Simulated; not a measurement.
# Au4P6, PBE: a self-consistent calculation at fixed positions

Program: an electronic-structure code (development build), plane waves with its own PAW datasets. The cell is strained, with displaced atoms. It was generated, and needn't be a real material.

## Input

Lengths are in Å, energies in eV and positions fractional. Keys for the starting density, mixing and convergence are left out.

```yaml
crystal:
  lattice:
    - [5.83758, -0.011568, -0.014609]
    - [2.933035, -6.895618, 0.098588]
    - [1.479229, 0.062145, -4.37069]
  atoms:
    - { symbol: Au, position: [0.136212, 0.781546, 0.977766] }
    - { symbol: Au, position: [0.899942, 0.213555, 0.034213] }
    - { symbol: Au, position: [0.528475, 0.477605, 0.46465] }
    - { symbol: Au, position: [0.98496, 0.46438, 0.494004] }
    - { symbol: P, position: [0.670804, 0.987786, 0.577095] }
    - { symbol: P, position: [0.304324, 0.999838, 0.502811] }
    - { symbol: P, position: [0.529177, 0.259199, 0.797982] }
    - { symbol: P, position: [0.208483, 0.276463, 0.160721] }
    - { symbol: P, position: [0.45436, 0.767435, 0.184041] }
    - { symbol: P, position: [0.809403, 0.755555, 0.84132] }
kpoints:
  mp_grid: { grid: [4, 3, 4], shift: [0.5, 0.0, 0.5] }
magnetization:
  spin_polarized: false
scf:
  occupations: { method: fermi_dirac }
  lower_state_search: "off"
hamiltonian:
  pseudopotentials: { kind: paw }
  xc: pbe
basis:
  ecutwfc: 420
```

## Result

- Free energy: -57129.0243 eV per cell, -5712.9024 eV per atom (its zero depends on the PAW datasets)
- Energy extrapolated to zero smearing: -57129.0157 eV per cell
- Valence electrons: 106
- k-points at the start of the run: 24
- Spin: not polarised

Electrons near each atom are the smooth valence density's integral over a sphere (radii in Å: Au 1.40, P 1.39). The spheres may overlap, only waves up to 11 Å⁻¹ are summed, and the values aren't ionic charges.

| Atom | Electrons |
|---|---|
| Au 1 | 18.05 |
| Au 2 | 17.98 |
| Au 3 | 18.22 |
| Au 4 | 18.34 |
| P 5 | 5.06 |
| P 6 | 4.76 |
| P 7 | 5.50 |
| P 8 | 6.12 |
| P 9 | 5.22 |
| P 10 | 5.22 |

Long-wave Fourier components of the smooth valence density, as the integral over the cell of the density times exp(-iG·r), in electrons:

| h k l | d, Å | Re | Im |
|---|---|---|---|
| 0 1 0 | 6.887 | -18.6 | -5.76 |
| 1 1 0 | 5.152 | 18.4 | -7.47 |
| 1 0 0 | 5.104 | 16.1 | 0.96 |
| 0 0 1 | 4.365 | -0.40 | -3.44 |
| 1 0 1 | 3.982 | 18.4 | -5.24 |
| 1 1 1 | 3.942 | 11.8 | 0.02 |
| 0 1 -1 | 3.739 | 32.4 | 0.86 |
| 0 1 1 | 3.638 | 22.4 | 9.63 |
| 1 2 0 | 3.555 | -10.7 | 5.73 |
| 1 -1 0 | 3.508 | -12.3 | -0.66 |
| 0 2 0 | 3.444 | -3.79 | 10.5 |
| 1 -1 1 | 3.102 | -1.59 | 2.00 |
| 1 2 1 | 3.045 | -6.24 | -2.09 |
| 1 1 -1 | 2.937 | 24.9 | 5.36 |

This state isn't known to be the ground state.
